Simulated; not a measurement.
# Cr2Pb4, PBE with spin-orbit coupling: a self-consistent calculation at fixed positions

Program: an electronic-structure code (development build), plane waves with its own PAW datasets. The cell matches entry 4031247 of the Crystallography Open Database, at 1.010 times its volume per atom.

## Input

Lengths are in Å, energies in eV and positions fractional. Keys for the starting density, mixing and convergence are left out.

```yaml
crystal:
  lattice:
    - [0.0, 5.698074, 0.0]
    - [7.02729, -2.849037, 0.0]
    - [3.042681, 0.0, -6.495423]
  atoms:
    - { symbol: Cr, position: [0.818, 0.636, 0.631] }
    - { symbol: Cr, position: [0.182, 0.364, 0.369] }
    - { symbol: Pb, position: [0.145, 0.29, 0.895] }
    - { symbol: Pb, position: [0.855, 0.71, 0.105] }
    - { symbol: Pb, position: [0.524, 0.048, 0.743] }
    - { symbol: Pb, position: [0.476, 0.952, 0.257] }
kpoints:
  mp_grid: { grid: [4, 3, 3], shift: [0.0, 0.0, 0.5] }
magnetization:
  noncollinear: true
  spin_orbit: true
scf:
  occupations: { method: fermi_dirac }
hamiltonian:
  pseudopotentials: { kind: paw_fr }
  xc: pbe
basis:
  ecutwfc: 420
```

## Result

- Free energy: -54523.8381 eV per cell, -9087.3063 eV per atom (its zero depends on the PAW datasets)
- Energy extrapolated to zero smearing: -54523.3969 eV per cell
- Valence electrons: 84
- k-points at the start of the run: 19
- Spin: spinor wavefunctions, with every site's spin moment under 0.01 μB

Electrons near each atom are the smooth valence density's integral over a sphere (radii in Å: Cr 1.40, Pb 1.40). The spheres may overlap, only waves up to 11 Å⁻¹ are summed, and the values aren't ionic charges.

| Atom | Electrons |
|---|---|
| Cr 1 | 12.54 |
| Cr 2 | 12.54 |
| Pb 3 | 11.88 |
| Pb 4 | 11.88 |
| Pb 5 | 11.88 |
| Pb 6 | 11.88 |

Long-wave Fourier components of the smooth valence density, as its integral over the cell times exp(-iG·r), in electrons:

| h k l | d, Å | Re | Im |
|---|---|---|---|
| 0 0 1 | 6.495 | 0.72 | 0.00 |
| 0 1 0 | 6.364 | 0.27 | 0.00 |
| 0 1 1 | 5.990 | 12.6 | 0.00 |
| 1 0 0 | 5.201 | 1.61 | 0.00 |
| 1 -1 0 | 5.201 | 1.61 | 0.00 |
| 1 0 1 | 4.454 | -3.89 | 0.00 |
| 1 -1 -1 | 4.454 | -3.88 | 0.00 |
| 0 1 -1 | 3.809 | 0.38 | 0.00 |
| 1 0 -1 | 3.755 | 11.6 | 0.00 |
| 1 -1 1 | 3.755 | 11.6 | 0.00 |
| 0 1 2 | 3.570 | 14.5 | 0.00 |
| 1 1 1 | 3.552 | 2.32 | 0.00 |
| 1 -2 -1 | 3.552 | 2.32 | 0.00 |
| 0 2 1 | 3.504 | 8.68 | 0.00 |

A later search on this cell and these settings reached a state 994 meV per atom lower, so the state above isn't the ground state.
